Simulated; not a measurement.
# Tm2Se6, PBE: a self-consistent calculation at fixed positions

Program: an electronic-structure code (development build), plane waves with its own PAW datasets. The cell is a known structure type with other elements put in, at an estimated volume. It was generated, and needn't be a real material.

## Input

Lengths are in Å, energies in eV and positions fractional. Keys for the starting density, mixing and convergence are left out.

```yaml
crystal:
  lattice:
    - [6.92390212, 0.0, 0.0]
    - [0.0, 6.92390212, 0.0]
    - [0.0, 0.0, 4.04152649]
  atoms:
    - { symbol: Tm, position: [0.0, 0.0, 0.0] }
    - { symbol: Tm, position: [0.5, 0.5, 0.0] }
    - { symbol: Se, position: [0.189, 0.689, 0.485] }
    - { symbol: Se, position: [0.689, 0.811, 0.515] }
    - { symbol: Se, position: [0.811, 0.311, 0.485] }
    - { symbol: Se, position: [0.311, 0.189, 0.515] }
    - { symbol: Se, position: [0.0, 0.5, 0.175] }
    - { symbol: Se, position: [0.5, 0.0, 0.825] }
kpoints:
  mp_grid: { grid: [3, 3, 5], shift: [0.5, 0.5, 0.0] }
magnetization:
  spin_polarized: true
scf:
  occupations: { method: gaussian, width: 0.14 }
hamiltonian:
  pseudopotentials: { kind: paw }
  xc: pbe
basis:
  ecutwfc: 420
```

## Result

- Free energy: -58643.2301 eV per cell, -7330.4038 eV per atom (its zero depends on the PAW datasets)
- Energy extrapolated to zero smearing: -58643.1517 eV per cell
- Valence electrons: 142
- k-points at the start of the run: 9
- Spin: collinear
- Total spin moment of the cell: about 2.2 μB

Electrons near each atom are the smooth valence density's integral over a sphere (radii in Å: Tm 1.40, Se 1.40). The spheres may overlap, only waves up to 11 Å⁻¹ are summed, and the values aren't ionic charges. The spin moments are the program's own, from other spheres that don't overlap.

| Atom | Electrons | Spin moment, μB |
|---|---|---|
| Tm 1 | 20.74 | 1.13 |
| Tm 2 | 20.74 | 1.13 |
| Se 3 | 15.14 | 0.00 |
| Se 4 | 15.14 | 0.00 |
| Se 5 | 15.14 | 0.00 |
| Se 6 | 15.14 | 0.00 |
| Se 7 | 15.24 | -0.01 |
| Se 8 | 15.24 | -0.01 |

Long-wave Fourier components of the smooth valence density, as its integral over the cell times exp(-iG·r), in electrons:

| h k l | d, Å | Re | Im |
|---|---|---|---|
| 1 1 0 | 4.896 | 4.03 | 0.00 |
| 1 -1 0 | 4.896 | 4.03 | 0.00 |
| 0 0 1 | 4.042 | -2.99 | 0.00 |
| 0 1 1 | 3.490 | 0.00 | 22.6 |
| 0 1 -1 | 3.490 | 0.00 | -22.6 |
| 1 0 1 | 3.490 | 0.00 | -22.6 |
| 1 0 -1 | 3.490 | 0.00 | 22.6 |
| 0 2 0 | 3.462 | 23.3 | 0.00 |
| 2 0 0 | 3.462 | 23.3 | 0.00 |
| 1 1 1 | 3.117 | 28.2 | -3.72 |
| 1 1 -1 | 3.117 | 28.2 | 3.72 |
| 1 -1 1 | 3.117 | 28.2 | 3.72 |
| 1 -1 -1 | 3.117 | 28.2 | -3.72 |
| 1 2 0 | 3.096 | -28.5 | 0.00 |

This state isn't known to be the ground state. An open f shell has many self-consistent states, and a run often ends in a higher one.
